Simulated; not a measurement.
# Si2SRh2, PBE: a self-consistent calculation at fixed positions

Program: an electronic-structure code (development build), plane waves with its own PAW datasets. The cell is a known structure type with other elements put in, then strained and with its atoms displaced. It was generated, and needn't be a real material.

## Input

Lengths are in Å, energies in eV and positions fractional. Keys for the starting density, mixing and convergence are left out.

```yaml
crystal:
  lattice:
    - [0.01983, 3.9956, 0.005016]
    - [3.968746, 0.01983, 0.03405]
    - [1.952591, 2.001572, -4.829011]
  atoms:
    - { symbol: Si, position: [0.367454, 0.260987, 0.275255] }
    - { symbol: Si, position: [0.664547, 0.510661, 0.778883] }
    - { symbol: S, position: [0.012881, 0.002074, 0.012631] }
    - { symbol: Rh, position: [0.766947, 0.254347, 0.473303] }
    - { symbol: Rh, position: [0.267701, 0.733952, 0.496234] }
kpoints:
  mp_grid: { grid: [5, 5, 4], shift: [0.5, 0.0, 0.5] }
magnetization:
  spin_polarized: false
scf:
  occupations: { method: fermi_dirac }
  lower_state_search: "off"
hamiltonian:
  pseudopotentials: { kind: paw }
  xc: pbe
basis:
  ecutwfc: 420
```

## Result

- Free energy: -14978.9469 eV per cell, -2995.7894 eV per atom (its zero depends on the PAW datasets)
- Energy extrapolated to zero smearing: -14978.9083 eV per cell
- Valence electrons: 48
- k-points at the start of the run: 50
- Spin: not polarised

Electrons near each atom are the smooth valence density's integral over a sphere (radii in Å: Si 1.40, S 1.32, Rh 1.40). The spheres may overlap, only waves up to 11 Å⁻¹ are summed, and the values aren't ionic charges.

| Atom | Electrons |
|---|---|
| Si 1 | 4.71 |
| Si 2 | 3.75 |
| S 3 | 5.07 |
| Rh 4 | 16.71 |
| Rh 5 | 16.75 |

Long-wave Fourier components of the smooth valence density, as its integral over the cell times exp(-iG·r), in electrons:

| h k l | d, Å | Re | Im |
|---|---|---|---|
| 0 0 1 | 4.848 | -23.5 | -3.06 |
| 1 0 0 | 3.697 | 1.34 | -0.10 |
| 0 1 0 | 3.695 | 0.06 | -1.66 |
| 1 0 1 | 3.691 | 2.55 | 0.19 |
| 0 1 1 | 3.651 | 1.11 | -1.52 |
| 1 1 1 | 2.830 | -16.6 | -0.03 |
| 1 -1 0 | 2.802 | -16.6 | 1.42 |
| 0 1 -1 | 2.527 | 4.71 | 0.60 |
| 1 0 -1 | 2.516 | 1.45 | 0.27 |
| 1 0 2 | 2.510 | -0.21 | -0.90 |
| 0 1 2 | 2.485 | 3.74 | 0.40 |
| 1 1 0 | 2.459 | 19.1 | -1.57 |
| 1 -1 1 | 2.437 | 18.9 | -1.13 |
| 1 1 2 | 2.429 | 18.9 | 1.61 |

This state isn't known to be the ground state.
